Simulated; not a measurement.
# Ba2Sb2Li2, PBE: a self-consistent calculation at fixed positions

Program: an electronic-structure code (development build), plane waves with its own PAW datasets. The cell is strained, with displaced atoms. It was generated, and needn't be a real material.

## Input

Lengths are in Å, energies in eV and positions fractional. Keys for the starting density, mixing and convergence are left out.

```yaml
crystal:
  lattice:
    - [5.037996, 0.035437, -0.002558]
    - [-2.488309, 4.321516, 0.008016]
    - [-0.004707, 0.014315, 8.97657]
  atoms:
    - { symbol: Ba, position: [0.033024, 0.042319, 0.017155] }
    - { symbol: Ba, position: [0.977262, 0.010705, 0.483364] }
    - { symbol: Sb, position: [0.665924, 0.310901, 0.298791] }
    - { symbol: Sb, position: [0.336815, 0.690389, 0.703598] }
    - { symbol: Li, position: [0.290937, 0.693231, 0.261522] }
    - { symbol: Li, position: [0.59502, 0.276801, 0.712698] }
kpoints:
  mp_grid: { grid: [4, 4, 2], shift: [0.5, 0.5, 0.5] }
magnetization:
  spin_polarized: false
scf:
  occupations: { method: fermi_dirac, width: 0.0628 }
  lower_state_search: "off"
hamiltonian:
  pseudopotentials: { kind: paw }
  xc: pbe
basis:
  ecutwfc: 420
```

## Result

- Free energy: -25282.1687 eV per cell, -4213.6948 eV per atom (its zero depends on the PAW datasets)
- Energy extrapolated to zero smearing: -25282.1686 eV per cell
- Valence electrons: 56
- k-points at the start of the run: 16
- Spin: not polarised

Electrons near each atom are the smooth valence density's integral over a sphere (radii in Å: Ba 1.40, Sb 1.40, Li 1.40). The spheres may overlap, only waves up to 11 Å⁻¹ are summed, and the values aren't ionic charges.

| Atom | Electrons |
|---|---|
| Ba 1 | 7.31 |
| Ba 2 | 7.42 |
| Sb 3 | 13.22 |
| Sb 4 | 13.15 |
| Li 5 | 2.63 |
| Li 6 | 2.65 |

Long-wave Fourier components of the smooth valence density, as the integral over the cell of the density times exp(-iG·r), in electrons:

| h k l | d, Å | Re | Im |
|---|---|---|---|
| 0 0 1 | 8.976 | -9.24 | -1.78 |
| 0 0 2 | 4.488 | -12.3 | -0.42 |
| 1 0 0 | 4.384 | -3.01 | -1.12 |
| 0 1 0 | 4.339 | 1.45 | -1.93 |
| 1 -1 0 | 4.330 | -5.60 | 0.85 |
| 1 0 1 | 3.940 | 18.3 | -4.44 |
| 1 0 -1 | 3.938 | -11.1 | 0.35 |
| 0 1 1 | 3.911 | -13.3 | -1.08 |
| 1 -1 -1 | 3.904 | 17.5 | -0.15 |
| 0 1 -1 | 3.902 | 17.8 | 0.09 |
| 1 -1 1 | 3.896 | -8.95 | -0.43 |
| 1 0 2 | 3.137 | 8.37 | 1.28 |
| 1 0 -2 | 3.135 | 25.2 | 0.06 |
| 0 1 2 | 3.124 | 21.9 | -1.48 |

This state isn't known to be the ground state.
